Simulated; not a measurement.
# Gd4S4, PBE: a self-consistent calculation at fixed positions

Program: an electronic-structure code (development build), plane waves with its own PAW datasets. The cell is a slab in vacuum. It was generated, and needn't be a real material.

## Input

Lengths are in Å, energies in eV and positions fractional. Keys for the starting density, mixing and convergence are left out.

```yaml
crystal:
  lattice:
    - [3.884437, 0.0, 0.0]
    - [1.972249, -3.336911, 0.0]
    - [0.0, 0.0, 21.590864]
  atoms:
    - { symbol: Gd, position: [0.056239, 0.139202, 0.028373] }
    - { symbol: Gd, position: [0.498753, 0.314057, 0.176695] }
    - { symbol: Gd, position: [0.711608, 0.655971, 0.329406] }
    - { symbol: Gd, position: [0.089583, 0.964653, 0.476006] }
    - { symbol: S, position: [0.752801, 0.717564, 0.109969] }
    - { symbol: S, position: [0.096467, 0.02538, 0.254888] }
    - { symbol: S, position: [0.431163, 0.313392, 0.395492] }
    - { symbol: S, position: [0.75405, 0.636782, 0.552682] }
kpoints:
  mp_grid: { grid: [5, 5, 1], shift: [0.0, 0.5, 0.0] }
magnetization:
  spin_polarized: false
scf:
  occupations: { method: fermi_dirac }
  lower_state_search: "off"
hamiltonian:
  pseudopotentials: { kind: paw }
  xc: pbe
basis:
  ecutwfc: 420
```

## Result

- Free energy: -40923.0231 eV per cell, -5115.3779 eV per atom (its zero depends on the PAW datasets)
- Energy extrapolated to zero smearing: -40921.4286 eV per cell
- Valence electrons: 96
- k-points at the start of the run: 13
- Spin: not polarised

Electrons near each atom are the smooth valence density's integral over a sphere (radii in Å: Gd 1.40, S 1.32). The spheres may overlap, only waves up to 11 Å⁻¹ are summed, and the values aren't ionic charges.

| Atom | Electrons |
|---|---|
| Gd 1 | 15.87 |
| Gd 2 | 16.06 |
| Gd 3 | 16.06 |
| Gd 4 | 15.86 |
| S 5 | 5.59 |
| S 6 | 5.53 |
| S 7 | 5.57 |
| S 8 | 5.21 |

Long-wave Fourier components of the smooth valence density, as its integral over the cell times exp(-iG·r), in electrons:

| h k l | d, Å | Re | Im |
|---|---|---|---|
| 0 0 1 | 21.591 | -6.64 | -48.6 |
| 0 0 2 | 10.795 | 13.9 | -3.52 |
| 0 0 3 | 7.197 | -3.25 | -10.8 |
| 0 0 4 | 5.398 | 10.5 | -5.24 |
| 0 0 5 | 4.318 | 0.38 | 1.85 |
| 0 0 6 | 3.599 | 27.5 | -6.03 |
| 1 1 0 | 3.370 | 7.99 | -14.2 |
| 1 0 0 | 3.344 | 5.96 | 4.22 |
| 0 1 0 | 3.337 | 6.76 | -5.25 |
| 1 1 1 | 3.330 | -1.80 | 0.49 |
| 1 1 -1 | 3.330 | -0.80 | 1.50 |
| 1 0 1 | 3.305 | 5.83 | 5.78 |
| 1 0 -1 | 3.305 | -7.16 | -11.1 |
| 0 1 1 | 3.298 | -3.80 | -13.8 |

This state isn't known to be the ground state.
